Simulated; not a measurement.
# Se2Y2As, PBE: a self-consistent calculation at fixed positions

Program: an electronic-structure code (development build), plane waves with its own PAW datasets. The cell is a known structure type with other elements put in, then strained and with its atoms displaced. It was generated, and needn't be a real material.

## Input

Lengths are in Å, energies in eV and positions fractional. Keys for the starting density, mixing and convergence are left out.

```yaml
crystal:
  lattice:
    - [2.174417, 3.665396, 0.045034]
    - [-2.209318, 3.685546, 0.082036]
    - [-0.060705, 0.120359, 7.156773]
  atoms:
    - { symbol: Se, position: [0.342293, 0.326926, 0.631483] }
    - { symbol: Se, position: [0.63847, 0.679931, 0.398023] }
    - { symbol: "Y", position: [0.280736, 0.3198, 0.214202] }
    - { symbol: "Y", position: [0.638148, 0.670332, 0.746667] }
    - { symbol: As, position: [0.067575, 0.964938, 0.983652] }
kpoints:
  mp_grid: { grid: [5, 5, 3], shift: [0.0, 0.0, 0.5] }
magnetization:
  spin_polarized: false
scf:
  occupations: { method: fermi_dirac }
  lower_state_search: "off"
hamiltonian:
  pseudopotentials: { kind: paw }
  xc: pbe
basis:
  ecutwfc: 420
```

## Result

- Free energy: -23496.8222 eV per cell, -4699.3644 eV per atom (its zero depends on the PAW datasets)
- Energy extrapolated to zero smearing: -23496.7775 eV per cell
- Valence electrons: 69
- k-points at the start of the run: 38
- Spin: not polarised

Electrons near each atom are the smooth valence density's integral over a sphere (radii in Å: Se 1.40, Y 1.40, As 1.40). The spheres may overlap, only waves up to 11 Å⁻¹ are summed, and the values aren't ionic charges.

| Atom | Electrons |
|---|---|
| Se 1 | 15.33 |
| Se 2 | 15.31 |
| Y 3 | 8.92 |
| Y 4 | 9.24 |
| As 5 | 14.17 |

Long-wave Fourier components of the smooth valence density, as its integral over the cell times exp(-iG·r), in electrons:

| h k l | d, Å | Re | Im |
|---|---|---|---|
| 0 0 1 | 7.153 | -6.24 | 3.73 |
| 0 1 0 | 3.779 | -5.75 | 2.67 |
| 1 0 0 | 3.750 | -9.81 | -7.02 |
| 1 1 0 | 3.674 | -7.43 | -5.05 |
| 0 0 2 | 3.576 | 1.46 | -1.19 |
| 0 1 1 | 3.386 | 21.1 | -0.80 |
| 1 0 1 | 3.325 | 22.8 | -8.33 |
| 1 0 -1 | 3.317 | 17.1 | -4.39 |
| 1 1 1 | 3.314 | 12.4 | 2.59 |
| 0 1 -1 | 3.298 | 14.2 | -0.03 |
| 1 1 -1 | 3.224 | 21.8 | -1.97 |
| 0 1 2 | 2.640 | -7.63 | 8.29 |
| 1 1 2 | 2.607 | 31.2 | 0.92 |
| 1 0 2 | 2.592 | -6.01 | 1.14 |

This state isn't known to be the ground state.
